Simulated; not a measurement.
# K4Cu4O4, PBE: a self-consistent calculation at fixed positions

Program: an electronic-structure code (development build), plane waves with its own PAW datasets. The cell matches entry 1535585 of the Crystallography Open Database, at 0.997 times its volume per atom.

## Input

Lengths are in Å, energies in eV and positions fractional. Keys for the starting density, mixing and convergence are left out.

```yaml
crystal:
  lattice:
    - [0.0, 0.0, 5.434019]
    - [4.66986, -4.66986, 2.71701]
    - [4.66986, 4.66986, -2.71701]
  atoms:
    - { symbol: K, position: [0.7484, 0.187, 0.187] }
    - { symbol: K, position: [0.0646, 0.187, 0.813] }
    - { symbol: K, position: [0.7484, 0.813, 0.813] }
    - { symbol: K, position: [0.4386, 0.813, 0.187] }
    - { symbol: Cu, position: [0.1103, 0.5, 0.2206] }
    - { symbol: Cu, position: [0.3897, 0.2206, 0.5] }
    - { symbol: Cu, position: [0.3897, 0.5, 0.7794] }
    - { symbol: Cu, position: [0.1103, 0.7794, 0.5] }
    - { symbol: O, position: [0.2258, 0.778, 0.778] }
    - { symbol: O, position: [0.9962, 0.778, 0.222] }
    - { symbol: O, position: [0.2258, 0.222, 0.222] }
    - { symbol: O, position: [0.5522, 0.222, 0.778] }
kpoints:
  mp_grid: { grid: [4, 3, 3], shift: [0.0, 0.5, 0.5] }
magnetization:
  spin_polarized: false
scf:
  occupations: { method: fermi_dirac }
  lower_state_search: "off"
hamiltonian:
  pseudopotentials: { kind: paw }
  xc: pbe
basis:
  ecutwfc: 420
```

## Result

- Free energy: -34923.4198 eV per cell, -2910.2850 eV per atom (its zero depends on the PAW datasets)
- Energy extrapolated to zero smearing: -34923.4196 eV per cell
- Valence electrons: 136
- k-points at the start of the run: 14
- Spin: not polarised

Electrons near each atom are the smooth valence density's integral over a sphere (radii in Å: K 1.40, Cu 1.40, O 0.95). The spheres may overlap, only waves up to 11 Å⁻¹ are summed, and the values aren't ionic charges.

| Atom | Electrons |
|---|---|
| K 1 | 7.85 |
| K 2 | 7.85 |
| K 3 | 7.85 |
| K 4 | 7.85 |
| Cu 5 | 19.09 |
| Cu 6 | 19.09 |
| Cu 7 | 19.09 |
| Cu 8 | 19.09 |
| O 9 | 5.66 |
| O 10 | 5.66 |
| O 11 | 5.66 |
| O 12 | 5.66 |

Long-wave Fourier components of the smooth valence density, as its integral over the cell times exp(-iG·r), in electrons:

| h k l | d, Å | Re | Im |
|---|---|---|---|
| 0 1 0 | 6.604 | -13.1 | 0.00 |
| 0 0 1 | 6.604 | -13.1 | 0.00 |
| 1 1 -1 | 4.697 | 1.78 | -43.7 |
| 1 0 0 | 4.697 | 1.78 | -43.7 |
| 1 0 -1 | 4.697 | 1.78 | 43.7 |
| 1 1 0 | 4.697 | 1.78 | 43.7 |
| 0 1 1 | 4.670 | -7.70 | 0.00 |
| 0 1 -1 | 4.670 | -7.70 | 0.00 |
| 1 2 -1 | 3.312 | -1.06 | -5.64 |
| 1 0 1 | 3.312 | -1.06 | -5.64 |
| 1 0 -2 | 3.312 | -1.06 | 5.64 |
| 1 1 -2 | 3.312 | -1.06 | -5.64 |
| 1 2 0 | 3.312 | -1.06 | 5.64 |
| 1 -1 0 | 3.312 | -1.06 | -5.64 |

This state isn't known to be the ground state.
